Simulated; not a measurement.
# Cr4Mo4Ru4, r2SCAN: a self-consistent calculation at fixed positions

Program: an electronic-structure code (development build), plane waves with its own PAW datasets. The cell is a known structure type with other elements put in, at an estimated volume. It was generated, and needn't be a real material.

## Input

Lengths are in Å, energies in eV and positions fractional. Keys for the starting density, mixing and convergence are left out.

```yaml
crystal:
  lattice:
    - [5.830628, 0.0, 0.0]
    - [0.0, 3.722608, 0.0]
    - [0.0, 0.0, 6.708377]
  atoms:
    - { symbol: Cr, position: [0.7567, 0.25, 0.3823] }
    - { symbol: Cr, position: [0.7433, 0.75, 0.8823] }
    - { symbol: Cr, position: [0.2567, 0.25, 0.1177] }
    - { symbol: Cr, position: [0.2433, 0.75, 0.6177] }
    - { symbol: Mo, position: [0.0262, 0.25, 0.8295] }
    - { symbol: Mo, position: [0.4738, 0.75, 0.3295] }
    - { symbol: Mo, position: [0.5262, 0.25, 0.6705] }
    - { symbol: Mo, position: [0.9738, 0.75, 0.1705] }
    - { symbol: Ru, position: [0.1418, 0.25, 0.4325] }
    - { symbol: Ru, position: [0.3582, 0.75, 0.9325] }
    - { symbol: Ru, position: [0.6418, 0.25, 0.0675] }
    - { symbol: Ru, position: [0.8582, 0.75, 0.5675] }
kpoints:
  mp_grid: { grid: [3, 5, 3], shift: [0.0, 0.0, 0.0] }
magnetization:
  spin_polarized: false
scf:
  occupations: { method: gaussian, width: 0.029 }
  lower_state_search: "off"
hamiltonian:
  pseudopotentials: { kind: paw }
  xc: r2scan
basis:
  ecutwfc: 500
```

## Result

- Free energy: -56956.7574 eV per cell, -4746.3965 eV per atom (its zero depends on the PAW datasets)
- Energy extrapolated to zero smearing: -56956.7568 eV per cell
- Valence electrons: 176
- k-points at the start of the run: 12
- Spin: not polarised

Electrons near each atom are the smooth valence density's integral over a sphere (radii in Å: Cr 1.40, Mo 1.40, Ru 1.40). The spheres may overlap, only waves up to 11 Å⁻¹ are summed, and the values aren't ionic charges.

| Atom | Electrons |
|---|---|
| Cr 1 | 14.98 |
| Cr 2 | 14.98 |
| Cr 3 | 14.98 |
| Cr 4 | 14.98 |
| Mo 5 | 13.12 |
| Mo 6 | 13.12 |
| Mo 7 | 13.12 |
| Mo 8 | 13.12 |
| Ru 9 | 16.10 |
| Ru 10 | 16.10 |
| Ru 11 | 16.10 |
| Ru 12 | 16.10 |

Long-wave Fourier components of the smooth valence density, as its integral over the cell times exp(-iG·r), in electrons:

| h k l | d, Å | Re | Im |
|---|---|---|---|
| 1 0 1 | 4.401 | -10.3 | 0.00 |
| 1 0 -1 | 4.401 | -10.3 | 0.00 |
| 0 0 2 | 3.354 | 13.3 | 0.00 |
| 0 1 1 | 3.255 | -14.5 | 0.00 |
| 0 1 -1 | 3.255 | 14.5 | 0.00 |
| 2 0 0 | 2.915 | -16.4 | 0.00 |
| 1 0 2 | 2.907 | -10.7 | 0.00 |
| 1 0 -2 | 2.907 | 10.7 | 0.00 |
| 1 1 1 | 2.842 | -3.15 | 0.00 |
| 1 1 -1 | 2.842 | -3.15 | 0.00 |
| 1 -1 1 | 2.842 | 3.15 | 0.00 |
| 1 -1 -1 | 2.842 | 3.15 | 0.00 |
| 2 0 1 | 2.674 | -4.27 | 0.00 |
| 2 0 -1 | 2.674 | 4.27 | 0.00 |

This state isn't known to be the ground state.
